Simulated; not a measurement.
# CrSe2Ag, PBEsol with spin-orbit coupling: a self-consistent calculation at fixed positions

Program: an electronic-structure code (development build), plane waves with its own PAW datasets. The cell is a known structure type with other elements put in, then strained and with its atoms displaced. It was generated, and needn't be a real material.

## Input

Lengths are in Å, energies in eV and positions fractional. Keys for the starting density, mixing and convergence are left out.

```yaml
crystal:
  lattice:
    - [3.538822, -0.001857, -0.014791]
    - [-1.771019, 3.052278, 0.00176]
    - [-1.798901, 1.005307, 6.871403]
  atoms:
    - { symbol: Cr, position: [0.960974, 0.920785, 0.026461], spin: 3, spin_axis: [-0.25076, 0.14014, 0.95785] }
    - { symbol: Se, position: [0.707806, 0.258884, 0.188247] }
    - { symbol: Se, position: [0.328603, 0.785995, 0.818962] }
    - { symbol: Ag, position: [0.160806, 0.805111, 0.483085] }
kpoints:
  mp_grid: { grid: [6, 6, 3], shift: [0.0, 0.0, 0.5] }
magnetization:
  noncollinear: true
  spin_orbit: true
scf:
  occupations: { method: fermi_dirac, width: 0.0885 }
hamiltonian:
  pseudopotentials: { kind: paw_fr }
  xc: pbesol
basis:
  ecutwfc: 420
```

## Result

- Free energy: -21722.6050 eV per cell, -5430.6512 eV per atom (its zero depends on the PAW datasets)
- Energy extrapolated to zero smearing: -21722.5874 eV per cell
- Valence electrons: 65
- k-points at the start of the run: 108
- Spin: spinor wavefunctions
- Total spin moment of the cell: about (0.0, -0.2, 2.7) μB

Electrons near each atom are the smooth valence density's integral over a sphere (radii in Å: Cr 1.40, Se 1.40, Ag 1.40). The spheres may overlap, only waves up to 11 Å⁻¹ are summed, and the values aren't ionic charges. The spin moments are the program's own, under a smooth weight round each atom that overlaps its neighbours', so an atom can show some of a neighbour's spin and they needn't add up to the total.

| Atom | Electrons | Spin moment (x, y, z), μB |
|---|---|---|
| Cr 1 | 13.97 | 0.03, -0.21, 2.29 |
| Se 2 | 15.45 | 0.00, -0.01, 0.10 |
| Se 3 | 15.36 | 0.00, 0.00, 0.04 |
| Ag 4 | 18.05 | 0.00, 0.00, 0.02 |

Long-wave Fourier components of the smooth valence density, as its integral over the cell times exp(-iG·r), in electrons:

| h k l | d, Å | Re | Im |
|---|---|---|---|
| 0 0 1 | 6.866 | 7.04 | -4.18 |
| 0 0 2 | 3.433 | 7.06 | 0.28 |
| 1 -1 -1 | 3.032 | 15.7 | 8.16 |
| 1 0 0 | 3.023 | 7.85 | -7.48 |
| 0 1 0 | 3.020 | 14.4 | 16.2 |
| 1 0 -1 | 2.941 | -18.3 | 16.9 |
| 1 -1 0 | 2.931 | -19.2 | -12.6 |
| 0 1 1 | 2.923 | -12.8 | -5.90 |
| 1 -1 -2 | 2.639 | 16.9 | -5.37 |
| 0 1 -1 | 2.629 | 20.4 | -7.10 |
| 1 0 1 | 2.620 | 15.3 | 7.70 |
| 1 0 -2 | 2.467 | 2.37 | -5.01 |
| 1 -1 1 | 2.451 | 0.83 | 5.66 |
| 0 1 2 | 2.448 | -5.13 | 14.6 |

This state isn't known to be the ground state.
